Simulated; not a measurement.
# Mg3Li4N6Ge2, a composed functional: a self-consistent calculation at fixed positions

Program: an electronic-structure code (development build), plane waves with its own PAW datasets. The cell is a known structure type with other elements put in, at an estimated volume. It was generated, and needn't be a real material.

## Input

Lengths are in Å, energies in eV and positions fractional. Keys for the starting density, mixing and convergence are left out.

```yaml
crystal:
  lattice:
    - [2.867343, 4.679806, 0.0]
    - [2.867343, -4.679806, 0.0]
    - [0.131613, 0.0, -5.894992]
  atoms:
    - { symbol: Mg, position: [0.0, 0.0, 0.0] }
    - { symbol: Li, position: [0.542, 0.183, 0.8853] }
    - { symbol: Li, position: [0.817, 0.458, 0.1147] }
    - { symbol: Li, position: [0.458, 0.817, 0.1147] }
    - { symbol: Li, position: [0.183, 0.542, 0.8853] }
    - { symbol: Mg, position: [0.1898, 0.8102, 0.5] }
    - { symbol: Mg, position: [0.8102, 0.1898, 0.5] }
    - { symbol: "N", position: [0.5499, 0.8609, 0.8007] }
    - { symbol: "N", position: [0.1391, 0.4501, 0.1993] }
    - { symbol: "N", position: [0.4501, 0.1391, 0.1993] }
    - { symbol: "N", position: [0.8609, 0.5499, 0.8007] }
    - { symbol: "N", position: [0.3009, 0.3009, 0.6303] }
    - { symbol: "N", position: [0.6991, 0.6991, 0.3697] }
    - { symbol: Ge, position: [0.6122, 0.6122, 0.6787] }
    - { symbol: Ge, position: [0.3878, 0.3878, 0.3213] }
kpoints:
  mp_grid: { grid: [4, 4, 3], shift: [0.0, 0.0, 0.0] }
magnetization:
  spin_polarized: false
scf:
  occupations: { method: methfessel_paxton, width: 0.0105 }
  lower_state_search: "off"
hamiltonian:
  pseudopotentials: { kind: paw }
  xc: { exchange: rpw86, correlation: pbe }
basis:
  ecutwfc: 420
```

## Result

- Free energy: -17613.2538 eV per cell, -1174.2169 eV per atom (its zero depends on the PAW datasets)
- Energy extrapolated to zero smearing: -17613.2538 eV per cell
- Valence electrons: 100
- k-points at the start of the run: 17
- Spin: not polarised

Electrons near each atom are the smooth valence density's integral over a sphere (radii in Å: Mg 1.40, Li 1.40, N 1.02, Ge 1.40). The spheres may overlap, only waves up to 11 Å⁻¹ are summed, and the values aren't ionic charges.

| Atom | Electrons |
|---|---|
| Mg 1 | 8.74 |
| Li 2 | 4.08 |
| Li 3 | 4.08 |
| Li 4 | 4.08 |
| Li 5 | 4.08 |
| Mg 6 | 8.84 |
| Mg 7 | 8.84 |
| N 8 | 5.08 |
| N 9 | 5.08 |
| N 10 | 5.08 |
| N 11 | 5.08 |
| N 12 | 5.04 |
| N 13 | 5.04 |
| Ge 14 | 15.22 |
| Ge 15 | 15.22 |

Long-wave Fourier components of the smooth valence density, as its integral over the cell times exp(-iG·r), in electrons:

| h k l | d, Å | Re | Im |
|---|---|---|---|
| 0 0 1 | 5.895 | -12.3 | 0.00 |
| 0 1 0 | 4.889 | -11.6 | 0.00 |
| 1 0 0 | 4.889 | -11.6 | 0.00 |
| 1 -1 0 | 4.680 | 15.4 | 0.00 |
| 0 1 1 | 3.799 | -5.20 | 0.00 |
| 1 0 1 | 3.799 | -5.20 | 0.00 |
| 0 1 -1 | 3.728 | 21.5 | 0.00 |
| 1 0 -1 | 3.728 | 21.5 | 0.00 |
| 1 -1 1 | 3.665 | -1.95 | 0.00 |
| 1 -1 -1 | 3.665 | -1.95 | 0.00 |
| 0 0 2 | 2.947 | -1.84 | 0.00 |
| 1 1 0 | 2.867 | 5.21 | 0.00 |
| 1 -2 0 | 2.740 | -13.3 | 0.00 |
| 2 -1 0 | 2.740 | -13.3 | 0.00 |

This state isn't known to be the ground state.
